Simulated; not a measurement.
# Si2CaCu2, PBE: a self-consistent calculation at fixed positions

Program: an electronic-structure code (development build), plane waves with its own PAW datasets. The cell matches entry 7222657 of the Crystallography Open Database, at 1.034 times its volume per atom.

## Input

Lengths are in Å, energies in eV and positions fractional. Keys for the starting density, mixing and convergence are left out.

```yaml
crystal:
  lattice:
    - [0.0, 4.085298, 0.0]
    - [4.085298, 0.0, 0.0]
    - [2.042649, 2.042649, -5.056062]
  atoms:
    - { symbol: Si, position: [0.384, 0.384, 0.232] }
    - { symbol: Si, position: [0.616, 0.616, 0.768] }
    - { symbol: Ca, position: [0.0, 0.0, 0.0] }
    - { symbol: Cu, position: [0.75, 0.25, 0.5] }
    - { symbol: Cu, position: [0.25, 0.75, 0.5] }
kpoints:
  mp_grid: { grid: [5, 5, 4], shift: [0.0, 0.0, 0.0] }
magnetization:
  spin_polarized: false
scf:
  occupations: { method: fermi_dirac }
  lower_state_search: "off"
hamiltonian:
  pseudopotentials: { kind: paw }
  xc: pbe
basis:
  ecutwfc: 420
```

## Result

- Free energy: -16340.8450 eV per cell, -3268.1690 eV per atom (its zero depends on the PAW datasets)
- Energy extrapolated to zero smearing: -16340.8155 eV per cell
- Valence electrons: 56
- k-points at the start of the run: 33
- Spin: not polarised

Electrons near each atom are the smooth valence density's integral over a sphere (radii in Å: Si 1.40, Ca 1.40, Cu 1.40). The spheres may overlap, only waves up to 11 Å⁻¹ are summed, and the values aren't ionic charges.

| Atom | Electrons |
|---|---|
| Si 1 | 3.51 |
| Si 2 | 3.51 |
| Ca 3 | 8.58 |
| Cu 4 | 18.66 |
| Cu 5 | 18.66 |

Long-wave Fourier components of the smooth valence density, as its integral over the cell times exp(-iG·r), in electrons:

| h k l | d, Å | Re | Im |
|---|---|---|---|
| 0 0 1 | 5.056 | -25.8 | 0.00 |
| 0 1 0 | 3.788 | 3.95 | 0.00 |
| 0 1 1 | 3.788 | 3.96 | 0.00 |
| 1 0 0 | 3.788 | 3.95 | 0.00 |
| 1 0 1 | 3.788 | 3.96 | 0.00 |
| 1 1 1 | 2.889 | -21.3 | 0.00 |
| 1 -1 0 | 2.889 | -21.3 | 0.00 |
| 0 1 2 | 2.600 | 5.62 | 0.00 |
| 0 1 -1 | 2.600 | 5.62 | 0.00 |
| 1 0 2 | 2.600 | 5.62 | 0.00 |
| 1 0 -1 | 2.600 | 5.62 | 0.00 |
| 0 0 2 | 2.528 | 30.3 | 0.00 |
| 1 1 0 | 2.508 | 31.4 | 0.00 |
| 1 1 2 | 2.508 | 31.4 | 0.00 |

This state isn't known to be the ground state.
